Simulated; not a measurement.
# Au4Cu, HSE06: a self-consistent calculation at fixed positions

Program: an electronic-structure code (development build), plane waves with its own PAW datasets. The cell is a crystal's, with a point defect. It was generated, and needn't be a real material.

## Input

Lengths are in Å, energies in eV and positions fractional. Keys for the starting density, mixing and convergence are left out.

```yaml
crystal:
  lattice:
    - [-2.274066, 4.493054, 2.250196]
    - [2.253201, -2.273148, 4.53277]
    - [2.263133, 2.249465, -0.016808]
  atoms:
    - { symbol: Au, position: [0.984329, 0.012013, 0.025633] }
    - { symbol: Au, position: [0.00407, 0.476539, 0.494821] }
    - { symbol: Au, position: [0.498146, 0.747088, 0.772889] }
    - { symbol: Au, position: [0.494819, 0.264574, 0.259734] }
    - { symbol: Cu, position: [0.757821, 0.630305, 0.08142], spin: 1.0 }
kpoints:
  mp_grid: { grid: [2, 2, 4], shift: [0, 0, 0] }
magnetization:
  spin_polarized: true
scf:
  occupations: { method: gaussian, width: 0.2642 }
hamiltonian:
  pseudopotentials: { kind: paw }
  xc: hse06
basis:
  ecutwfc: 420
```

## Result

The hybrid ran on the mesh above. Its free energy and density were then corrected to a 4×4×6 mesh, by adding the change that a PBE run showed between the two meshes.

- Free energy: -59229.5558 eV per cell, -11845.9112 eV per atom (its zero depends on the PAW datasets)
- Valence electrons: 95
- k-points at the start of the run: 12
- Spin: collinear, with every site's spin moment under 0.01 μB

Electrons near each atom are the smooth valence density's integral over a sphere (radii in Å: Au 1.40, Cu 1.40). The spheres may overlap, only waves up to 11 Å⁻¹ are summed, and the values aren't ionic charges.

| Atom | Electrons |
|---|---|
| Au 1 | 17.78 |
| Au 2 | 17.90 |
| Au 3 | 17.97 |
| Au 4 | 17.77 |
| Cu 5 | 20.12 |

Long-wave Fourier components of the smooth valence density, as its integral over the cell times exp(-iG·r), in electrons:

| h k l | d, Å | Re | Im |
|---|---|---|---|
| 0 1 0 | 5.465 | -13.5 | 9.15 |
| 1 0 0 | 5.215 | 0.78 | 17.7 |
| 1 -1 0 | 4.149 | 13.3 | -6.64 |
| 1 1 0 | 3.483 | -10.5 | -11.3 |
| 0 0 1 | 3.061 | 13.7 | -9.60 |
| 1 0 1 | 3.042 | 6.52 | 11.7 |
| 0 2 0 | 2.732 | -1.31 | -10.8 |
| 1 -1 1 | 2.725 | 3.60 | -13.9 |
| 0 1 1 | 2.722 | -3.57 | 15.9 |
| 0 1 -1 | 2.621 | 27.8 | 7.52 |
| 1 -2 0 | 2.614 | 26.2 | 1.00 |
| 2 0 0 | 2.608 | 27.0 | 3.69 |
| 1 1 1 | 2.595 | 26.9 | -4.81 |
| 2 -1 0 | 2.530 | 8.30 | 13.3 |

This state isn't known to be the ground state.
